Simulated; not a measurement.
# As4Ge4, PBE: a self-consistent calculation at fixed positions

Program: an electronic-structure code (development build), plane waves with its own PAW datasets. The cell is a known structure type with other elements put in, then strained and with its atoms displaced. It was generated, and needn't be a real material.

## Input

Lengths are in Å, energies in eV and positions fractional. Keys for the starting density, mixing and convergence are left out.

```yaml
crystal:
  lattice:
    - [1.860964, 3.226068, -0.011521]
    - [-1.86882, 3.230603, -0.01064]
    - [-0.00297, -0.043115, 12.574119]
  atoms:
    - { symbol: As, position: [0.050175, 0.890017, 0.018477] }
    - { symbol: As, position: [0.086015, 0.043636, 0.501778] }
    - { symbol: As, position: [0.334718, 0.311456, 0.760403] }
    - { symbol: As, position: [0.738809, 0.599352, 0.280682] }
    - { symbol: Ge, position: [0.276458, 0.367364, 0.105272] }
    - { symbol: Ge, position: [0.666686, 0.713012, 0.609352] }
    - { symbol: Ge, position: [0.353987, 0.363216, 0.384467] }
    - { symbol: Ge, position: [0.719152, 0.709638, 0.85632] }
kpoints:
  mp_grid: { grid: [6, 6, 2], shift: [0.5, 0.5, 0.5] }
magnetization:
  spin_polarized: false
scf:
  occupations: { method: fermi_dirac, width: 0.0134 }
  lower_state_search: "off"
hamiltonian:
  pseudopotentials: { kind: paw }
  xc: pbe
basis:
  ecutwfc: 420
```

## Result

- Free energy: -36600.4683 eV per cell, -4575.0585 eV per atom (its zero depends on the PAW datasets)
- Energy extrapolated to zero smearing: -36600.4673 eV per cell
- Valence electrons: 116
- k-points at the start of the run: 36
- Spin: not polarised

Electrons near each atom are the smooth valence density's integral over a sphere (radii in Å: As 1.40, Ge 1.40). The spheres may overlap, only waves up to 11 Å⁻¹ are summed, and the values aren't ionic charges.

| Atom | Electrons |
|---|---|
| As 1 | 14.53 |
| As 2 | 14.37 |
| As 3 | 14.20 |
| As 4 | 14.07 |
| Ge 5 | 13.28 |
| Ge 6 | 12.98 |
| Ge 7 | 13.16 |
| Ge 8 | 13.07 |

Long-wave Fourier components of the smooth valence density, as its integral over the cell times exp(-iG·r), in electrons:

| h k l | d, Å | Re | Im |
|---|---|---|---|
| 0 0 1 | 12.574 | -3.47 | 0.62 |
| 0 0 2 | 6.287 | 4.85 | 3.60 |
| 0 0 3 | 4.191 | 0.49 | -10.3 |
| 0 1 0 | 3.233 | -12.3 | 4.67 |
| 1 1 0 | 3.228 | -19.5 | 2.12 |
| 1 0 0 | 3.226 | -1.75 | -6.61 |
| 0 0 4 | 3.143 | 0.75 | -25.6 |
| 0 1 -1 | 3.134 | 5.91 | -2.56 |
| 1 1 -1 | 3.132 | -2.70 | 23.4 |
| 0 1 1 | 3.129 | -7.65 | 14.3 |
| 1 0 -1 | 3.128 | 12.0 | 2.35 |
| 1 0 1 | 3.122 | 0.96 | -7.98 |
| 1 1 1 | 3.122 | 2.39 | 6.61 |
| 1 1 -2 | 2.880 | 26.8 | 1.72 |

This state isn't known to be the ground state.
